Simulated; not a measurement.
# As3Sn4, r2SCAN: a self-consistent calculation at fixed positions

Program: an electronic-structure code (development build), plane waves with its own PAW datasets. The cell matches entry 1010003 of the Crystallography Open Database, at 0.992 times its volume per atom.

## Input

Lengths are in Å, energies in eV and positions fractional. Keys for the starting density, mixing and convergence are left out.

```yaml
crystal:
  lattice:
    - [12.19779909, 0.0, 0.0]
    - [11.51791392, 4.01546958, 0.0]
    - [11.51791392, 1.95018173, 3.5101037]
  atoms:
    - { symbol: As, position: [0.0, 0.0, 0.0] }
    - { symbol: Sn, position: [0.1429, 0.1429, 0.1429] }
    - { symbol: Sn, position: [0.8571, 0.8571, 0.8571] }
    - { symbol: Sn, position: [0.2857, 0.2857, 0.2857] }
    - { symbol: Sn, position: [0.7143, 0.7143, 0.7143] }
    - { symbol: As, position: [0.4286, 0.4286, 0.4286] }
    - { symbol: As, position: [0.5714, 0.5714, 0.5714] }
kpoints:
  mp_grid: { grid: [5, 5, 5], shift: [0.0, 0.0, 0.0] }
magnetization:
  spin_polarized: false
scf:
  occupations: { method: gaussian, width: 0.0188 }
  lower_state_search: "off"
hamiltonian:
  pseudopotentials: { kind: paw }
  xc: r2scan
basis:
  ecutwfc: 500
```

## Result

- Free energy: -38748.2104 eV per cell, -5535.4586 eV per atom (its zero depends on the PAW datasets)
- Energy extrapolated to zero smearing: -38748.2101 eV per cell
- Valence electrons: 101
- k-points at the start of the run: 19
- Spin: not polarised

Electrons near each atom are the smooth valence density's integral over a sphere (radii in Å: As 1.40, Sn 1.40). The spheres may overlap, only waves up to 11 Å⁻¹ are summed, and the values aren't ionic charges.

| Atom | Electrons |
|---|---|
| As 1 | 14.02 |
| Sn 2 | 12.23 |
| Sn 3 | 12.23 |
| Sn 4 | 12.09 |
| Sn 5 | 12.09 |
| As 6 | 13.99 |
| As 7 | 13.99 |

Long-wave Fourier components of the smooth valence density, as its integral over the cell times exp(-iG·r), in electrons:

| h k l | d, Å | Re | Im |
|---|---|---|---|
| 1 1 1 | 11.969 | 0.61 | 0.00 |
| 2 2 2 | 5.984 | -1.15 | 0.00 |
| 3 3 3 | 3.990 | 4.07 | 0.00 |
| 0 1 0 | 3.510 | -1.48 | 0.00 |
| 1 0 0 | 3.510 | -1.48 | 0.00 |
| 0 0 1 | 3.510 | -1.48 | 0.00 |
| 0 1 1 | 3.461 | 4.26 | 0.00 |
| 1 1 0 | 3.461 | 4.26 | 0.00 |
| 1 0 1 | 3.461 | 4.26 | 0.00 |
| 1 2 1 | 3.283 | 1.08 | 0.00 |
| 2 1 1 | 3.283 | 1.08 | 0.00 |
| 1 1 2 | 3.283 | 1.08 | 0.00 |
| 2 2 1 | 3.166 | 4.39 | 0.00 |
| 1 2 2 | 3.166 | 4.39 | 0.00 |

This state isn't known to be the ground state.
